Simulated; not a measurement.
# Ca4Ni4Sb2, PBE: a self-consistent calculation at fixed positions

Program: an electronic-structure code (development build), plane waves with its own PAW datasets. The cell is a known structure type with other elements put in, then strained and with its atoms displaced. It was generated, and needn't be a real material.

## Input

Lengths are in Å, energies in eV and positions fractional. Keys for the starting density, mixing and convergence are left out.

```yaml
crystal:
  lattice:
    - [7.792303, 0.003519, 0.10973]
    - [0.003519, 7.836507, -0.160371]
    - [0.052222, -0.076323, 3.595037]
  atoms:
    - { symbol: Ca, position: [0.180402, 0.671672, 0.507414] }
    - { symbol: Ca, position: [0.32986, 0.17056, 0.504378] }
    - { symbol: Ca, position: [0.82619, 0.324696, 0.501734] }
    - { symbol: Ca, position: [0.675981, 0.824121, 0.496377] }
    - { symbol: Ni, position: [0.625992, 0.115188, 0.980434] }
    - { symbol: Ni, position: [0.869181, 0.617339, 0.016668] }
    - { symbol: Ni, position: [0.370842, 0.883694, 0.999252] }
    - { symbol: Ni, position: [0.114681, 0.374246, 0.008653] }
    - { symbol: Sb, position: [0.994054, 0.998006, 0.018313] }
    - { symbol: Sb, position: [0.499171, 0.511128, 0.001199] }
kpoints:
  mp_grid: { grid: [3, 3, 5], shift: [0.0, 0.5, 0.5] }
magnetization:
  spin_polarized: false
scf:
  occupations: { method: fermi_dirac }
  lower_state_search: "off"
hamiltonian:
  pseudopotentials: { kind: paw }
  xc: pbe
basis:
  ecutwfc: 420
```

## Result

- Free energy: -43597.5281 eV per cell, -4359.7528 eV per atom (its zero depends on the PAW datasets)
- Energy extrapolated to zero smearing: -43597.3992 eV per cell
- Valence electrons: 142
- k-points at the start of the run: 23
- Spin: not polarised

Electrons near each atom are the smooth valence density's integral over a sphere (radii in Å: Ca 1.40, Ni 1.38, Sb 1.40). The spheres may overlap, only waves up to 11 Å⁻¹ are summed, and the values aren't ionic charges.

| Atom | Electrons |
|---|---|
| Ca 1 | 8.51 |
| Ca 2 | 8.50 |
| Ca 3 | 8.51 |
| Ca 4 | 8.55 |
| Ni 5 | 17.37 |
| Ni 6 | 17.37 |
| Ni 7 | 17.38 |
| Ni 8 | 17.36 |
| Sb 9 | 13.03 |
| Sb 10 | 13.04 |

Long-wave Fourier components of the smooth valence density, as its integral over the cell times exp(-iG·r), in electrons:

| h k l | d, Å | Re | Im |
|---|---|---|---|
| 0 1 0 | 7.831 | 0.92 | 0.61 |
| 1 0 0 | 7.790 | 0.29 | 1.45 |
| 1 1 0 | 5.528 | -15.9 | -2.82 |
| 1 -1 0 | 5.518 | -16.1 | 1.22 |
| 0 2 0 | 3.916 | 10.7 | -1.56 |
| 2 0 0 | 3.895 | 5.27 | 1.60 |
| 0 0 1 | 3.592 | 53.2 | -1.31 |
| 1 2 0 | 3.501 | 21.3 | 4.36 |
| 1 -2 0 | 3.496 | -23.9 | -2.28 |
| 2 1 0 | 3.490 | -22.4 | -2.19 |
| 2 -1 0 | 3.485 | 20.3 | 2.56 |
| 0 1 -1 | 3.317 | -1.03 | -1.52 |
| 1 0 1 | 3.298 | 0.69 | -2.76 |
| 1 0 -1 | 3.227 | 0.89 | 4.74 |

This state isn't known to be the ground state.
